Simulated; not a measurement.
# Ge4Tm2C4, LDA: a self-consistent calculation at fixed positions

Program: an electronic-structure code (development build), plane waves with its own PAW datasets. The cell is a known structure type with other elements put in, at an estimated volume. It was generated, and needn't be a real material.

## Input

Lengths are in Å, energies in eV and positions fractional. Keys for the starting density, mixing and convergence are left out.

```yaml
crystal:
  lattice:
    - [5.93265359, 0.0, 0.0]
    - [0.0, 5.93265359, 0.0]
    - [0.0, 0.0, 3.86967392]
  atoms:
    - { symbol: Ge, position: [0.3626, 0.8626, 0.5] }
    - { symbol: Ge, position: [0.1374, 0.3626, 0.5] }
    - { symbol: Ge, position: [0.6374, 0.1374, 0.5] }
    - { symbol: Ge, position: [0.8626, 0.6374, 0.5] }
    - { symbol: Tm, position: [0.0, 0.0, 0.0] }
    - { symbol: Tm, position: [0.5, 0.5, 0.0] }
    - { symbol: C, position: [0.1611, 0.6611, 0.5] }
    - { symbol: C, position: [0.3389, 0.1611, 0.5] }
    - { symbol: C, position: [0.8389, 0.3389, 0.5] }
    - { symbol: C, position: [0.6611, 0.8389, 0.5] }
kpoints:
  mp_grid: { grid: [3, 3, 5], shift: [0.0, 0.0, 0.5] }
magnetization:
  spin_polarized: false
scf:
  occupations: { method: cold, width: 0.0605 }
  lower_state_search: "off"
hamiltonian:
  pseudopotentials: { kind: paw }
  xc: lda
basis:
  ecutwfc: 420
```

## Result

- Free energy: -43188.0672 eV per cell, -4318.8067 eV per atom (its zero depends on the PAW datasets)
- Energy extrapolated to zero smearing: -43188.0992 eV per cell
- Valence electrons: 118
- k-points at the start of the run: 9
- Spin: not polarised

Electrons near each atom are the smooth valence density's integral over a sphere (radii in Å: Ge 1.40, Tm 1.40, C 1.06). The spheres may overlap, only waves up to 11 Å⁻¹ are summed, and the values aren't ionic charges.

| Atom | Electrons |
|---|---|
| Ge 1 | 14.77 |
| Ge 2 | 14.77 |
| Ge 3 | 14.77 |
| Ge 4 | 14.77 |
| Tm 5 | 21.02 |
| Tm 6 | 21.02 |
| C 7 | 4.45 |
| C 8 | 4.45 |
| C 9 | 4.45 |
| C 10 | 4.45 |

Long-wave Fourier components of the smooth valence density, as its integral over the cell times exp(-iG·r), in electrons:

| h k l | d, Å | Re | Im |
|---|---|---|---|
| 1 1 0 | 4.195 | 14.4 | 0.00 |
| 1 -1 0 | 4.195 | 14.4 | 0.00 |
| 0 0 1 | 3.870 | -19.5 | 0.00 |
| 0 2 0 | 2.966 | 21.2 | 0.00 |
| 2 0 0 | 2.966 | 21.2 | 0.00 |
| 1 1 1 | 2.844 | 49.1 | 0.00 |
| 1 1 -1 | 2.844 | 49.1 | 0.00 |
| 1 -1 1 | 2.844 | 49.1 | 0.00 |
| 1 -1 -1 | 2.844 | 49.1 | 0.00 |
| 1 2 0 | 2.653 | 20.5 | 0.00 |
| 1 -2 0 | 2.653 | -20.5 | 0.00 |
| 2 1 0 | 2.653 | -20.5 | 0.00 |
| 2 -1 0 | 2.653 | 20.5 | 0.00 |
| 0 2 1 | 2.354 | 35.2 | 0.00 |

This state isn't known to be the ground state.
